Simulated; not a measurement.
# Pd2O4, PBE: a self-consistent calculation at fixed positions

Program: an electronic-structure code (development build), plane waves with its own PAW datasets. The cell is a known structure type with other elements put in, at an estimated volume. It was generated, and needn't be a real material.

## Input

Lengths are in Å, energies in eV and positions fractional. Keys for the starting density, mixing and convergence are left out.

```yaml
crystal:
  lattice:
    - [2.929654, 0.0, 0.0]
    - [0.0, 2.568253, 0.0]
    - [0.0, 0.0, 8.458319]
  atoms:
    - { symbol: Pd, position: [0.0, 0.5, 0.0] }
    - { symbol: Pd, position: [0.5, 0.0, 0.5] }
    - { symbol: O, position: [0.173, 0.0, 0.132] }
    - { symbol: O, position: [0.327, 0.5, 0.632] }
    - { symbol: O, position: [0.673, 0.5, 0.368] }
    - { symbol: O, position: [0.827, 0.0, 0.868] }
kpoints:
  mp_grid: { grid: [6, 7, 2], shift: [0.5, 0.0, 0.0] }
magnetization:
  spin_polarized: false
scf:
  occupations: { method: gaussian, width: 0.0167 }
  lower_state_search: "off"
hamiltonian:
  pseudopotentials: { kind: paw }
  xc: pbe
basis:
  ecutwfc: 420
```

## Result

- Free energy: -16200.9714 eV per cell, -2700.1619 eV per atom (its zero depends on the PAW datasets)
- Energy extrapolated to zero smearing: -16200.9711 eV per cell
- Valence electrons: 60
- k-points at the start of the run: 24
- Spin: not polarised

Electrons near each atom are the smooth valence density's integral over a sphere (radii in Å: Pd 1.40, O 0.95). The spheres may overlap, only waves up to 11 Å⁻¹ are summed, and the values aren't ionic charges.

| Atom | Electrons |
|---|---|
| Pd 1 | 19.31 |
| Pd 2 | 19.31 |
| O 3 | 5.80 |
| O 4 | 5.80 |
| O 5 | 5.80 |
| O 6 | 5.80 |

Long-wave Fourier components of the smooth valence density, as the integral over the cell of the density times exp(-iG·r), in electrons:

| h k l | d, Å | Re | Im |
|---|---|---|---|
| 0 0 2 | 4.229 | 26.1 | 0.00 |
| 1 0 1 | 2.768 | 26.5 | 0.00 |
| 1 0 -1 | 2.768 | 26.5 | 0.00 |
| 0 1 1 | 2.458 | -8.99 | 0.00 |
| 0 1 -1 | 2.458 | -8.99 | 0.00 |
| 1 0 2 | 2.408 | -12.9 | 0.00 |
| 1 0 -2 | 2.408 | 12.9 | 0.00 |
| 0 0 4 | 2.115 | 3.57 | 0.00 |
| 1 0 3 | 2.031 | 10.6 | 0.00 |
| 1 0 -3 | 2.031 | 10.6 | 0.00 |
| 1 1 0 | 1.931 | -8.64 | 0.00 |
| 1 -1 0 | 1.931 | -8.64 | 0.00 |
| 0 1 3 | 1.899 | -22.5 | 0.00 |
| 0 1 -3 | 1.899 | -22.5 | 0.00 |

This state isn't known to be the ground state.
